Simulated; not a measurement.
# La2Ag2Ge2, a composed functional: a self-consistent calculation at fixed positions

Program: an electronic-structure code (development build), plane waves with its own PAW datasets. The cell is a known structure type with other elements put in, then strained and with its atoms displaced. It was generated, and needn't be a real material.

## Input

Lengths are in Å, energies in eV and positions fractional. Keys for the starting density, mixing and convergence are left out.

```yaml
crystal:
  lattice:
    - [4.552415, 0.009694, -0.006878]
    - [-2.267813, 3.922936, -0.004518]
    - [-0.012579, -0.016805, 8.34357]
  atoms:
    - { symbol: La, position: [0.963293, 0.935972, 0.026788] }
    - { symbol: La, position: [0.977293, 0.007644, 0.494088] }
    - { symbol: Ag, position: [0.341793, 0.651474, 0.257424] }
    - { symbol: Ag, position: [0.663179, 0.333771, 0.758499] }
    - { symbol: Ge, position: [0.33737, 0.678503, 0.781874] }
    - { symbol: Ge, position: [0.687457, 0.3566, 0.262359] }
kpoints:
  mp_grid: { grid: [5, 5, 2], shift: [0.0, 0.5, 0.0] }
magnetization:
  spin_polarized: false
scf:
  occupations: { method: fermi_dirac, width: 0.1352 }
  lower_state_search: "off"
hamiltonian:
  pseudopotentials: { kind: paw }
  xc: { exchange: { slater: 0.74, rpw86: 0.26 }, correlation: lyp }
basis:
  ecutwfc: 420
```

## Result

- Free energy: -35529.0015 eV per cell, -5921.5002 eV per atom (its zero depends on the PAW datasets)
- Energy extrapolated to zero smearing: -35528.9233 eV per cell
- Valence electrons: 88
- k-points at the start of the run: 26
- Spin: not polarised

Electrons near each atom are the smooth valence density's integral over a sphere (radii in Å: La 1.40, Ag 1.40, Ge 1.40). The spheres may overlap, only waves up to 11 Å⁻¹ are summed, and the values aren't ionic charges.

| Atom | Electrons |
|---|---|
| La 1 | 8.17 |
| La 2 | 8.13 |
| Ag 3 | 18.26 |
| Ag 4 | 18.19 |
| Ge 5 | 12.93 |
| Ge 6 | 13.08 |

Long-wave Fourier components of the smooth valence density, as the integral over the cell of the density times exp(-iG·r), in electrons:

| h k l | d, Å | Re | Im |
|---|---|---|---|
| 0 0 1 | 8.344 | 1.62 | -2.13 |
| 0 0 2 | 4.172 | -39.9 | 7.65 |
| 1 0 0 | 3.946 | -14.5 | 3.27 |
| 1 -1 0 | 3.932 | -12.6 | 0.48 |
| 0 1 0 | 3.928 | -16.7 | 2.55 |
| 1 0 -1 | 3.574 | 3.87 | 1.07 |
| 1 0 1 | 3.561 | -5.79 | -3.00 |
| 0 1 -1 | 3.559 | -7.05 | 1.45 |
| 1 -1 -1 | 3.557 | -8.14 | 2.50 |
| 1 -1 1 | 3.556 | 6.35 | -3.68 |
| 0 1 1 | 3.548 | 5.32 | 5.80 |
| 1 0 -2 | 2.873 | 26.1 | 4.57 |
| 0 1 -2 | 2.865 | 30.9 | 5.87 |
| 1 -1 -2 | 2.862 | 28.3 | 4.98 |

This state isn't known to be the ground state.
